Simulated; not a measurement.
# Sr2MoFeO6, PBE: a self-consistent calculation at fixed positions

Program: an electronic-structure code (development build), plane waves with its own PAW datasets. The cell is strained, with displaced atoms. It was generated, and needn't be a real material.

## Input

Lengths are in Å, energies in eV and positions fractional. Keys for the starting density, mixing and convergence are left out.

```yaml
crystal:
  lattice:
    - [-0.109004, 5.628009, 0.106716]
    - [5.357573, -0.109004, 0.042994]
    - [2.593781, 2.68379, -3.932767]
  atoms:
    - { symbol: Sr, position: [0.759273, 0.260008, 0.506718] }
    - { symbol: Sr, position: [0.299375, 0.772993, 0.46097] }
    - { symbol: Mo, position: [0.510713, 0.468429, 0.003972] }
    - { symbol: Fe, position: [0.032498, 0.03426, 0.948025] }
    - { symbol: O, position: [0.265314, 0.232846, 0.485792] }
    - { symbol: O, position: [0.772196, 0.7926, 0.448795] }
    - { symbol: O, position: [0.242491, 0.24511, 0.021744] }
    - { symbol: O, position: [0.246159, 0.749097, 0.960166] }
    - { symbol: O, position: [0.716439, 0.733318, 0.00125] }
    - { symbol: O, position: [0.720198, 0.24633, 0.008843] }
kpoints:
  mp_grid: { grid: [4, 4, 5], shift: [0.0, 0.0, 0.5] }
magnetization:
  spin_polarized: true
scf:
  occupations: { method: cold, width: 0.0119 }
hamiltonian:
  pseudopotentials: { kind: paw }
  xc: pbe
basis:
  ecutwfc: 420
```

## Result

- Free energy: -19935.2834 eV per cell, -1993.5283 eV per atom (its zero depends on the PAW datasets)
- Energy extrapolated to zero smearing: -19935.2834 eV per cell
- Valence electrons: 86
- k-points at the start of the run: 42
- Spin: collinear
- Total spin moment of the cell: about 4.0 μB

Electrons near each atom are the smooth valence density's integral over a sphere (radii in Å: Sr 1.40, Mo 1.40, Fe 1.40, O 0.95). The spheres may overlap, only waves up to 11 Å⁻¹ are summed, and the values aren't ionic charges. The spin moments are the program's own, from other spheres that don't overlap.

| Atom | Electrons | Spin moment, μB |
|---|---|---|
| Sr 1 | 8.06 | 0.00 |
| Sr 2 | 8.11 | 0.00 |
| Mo 3 | 14.37 | -0.09 |
| Fe 4 | 16.26 | 3.27 |
| O 5 | 5.79 | 0.10 |
| O 6 | 5.65 | 0.09 |
| O 7 | 5.83 | 0.09 |
| O 8 | 5.68 | 0.14 |
| O 9 | 5.80 | 0.04 |
| O 10 | 5.90 | 0.04 |

Long-wave Fourier components of the smooth valence density, as the integral over the cell of the density times exp(-iG·r), in electrons:

| h k l | d, Å | Re | Im |
|---|---|---|---|
| 1 0 0 | 4.687 | -0.42 | -2.02 |
| 1 0 1 | 4.521 | 3.07 | 2.57 |
| 0 1 0 | 4.486 | 5.31 | -4.87 |
| 0 1 1 | 4.417 | 1.22 | -0.49 |
| 0 0 1 | 4.005 | 19.9 | 0.77 |
| 1 -1 0 | 3.957 | 20.0 | -2.06 |
| 1 1 1 | 3.801 | 20.3 | 3.06 |
| 1 -1 -1 | 2.836 | 17.3 | -3.34 |
| 1 1 0 | 2.811 | 16.8 | -4.91 |
| 2 0 1 | 2.811 | 18.2 | -8.77 |
| 1 -1 1 | 2.795 | 17.3 | -1.39 |
| 1 1 2 | 2.707 | 16.6 | 2.66 |
| 0 2 1 | 2.677 | 16.3 | -0.72 |
| 1 0 -1 | 2.448 | 1.45 | -5.03 |

This state isn't known to be the ground state.
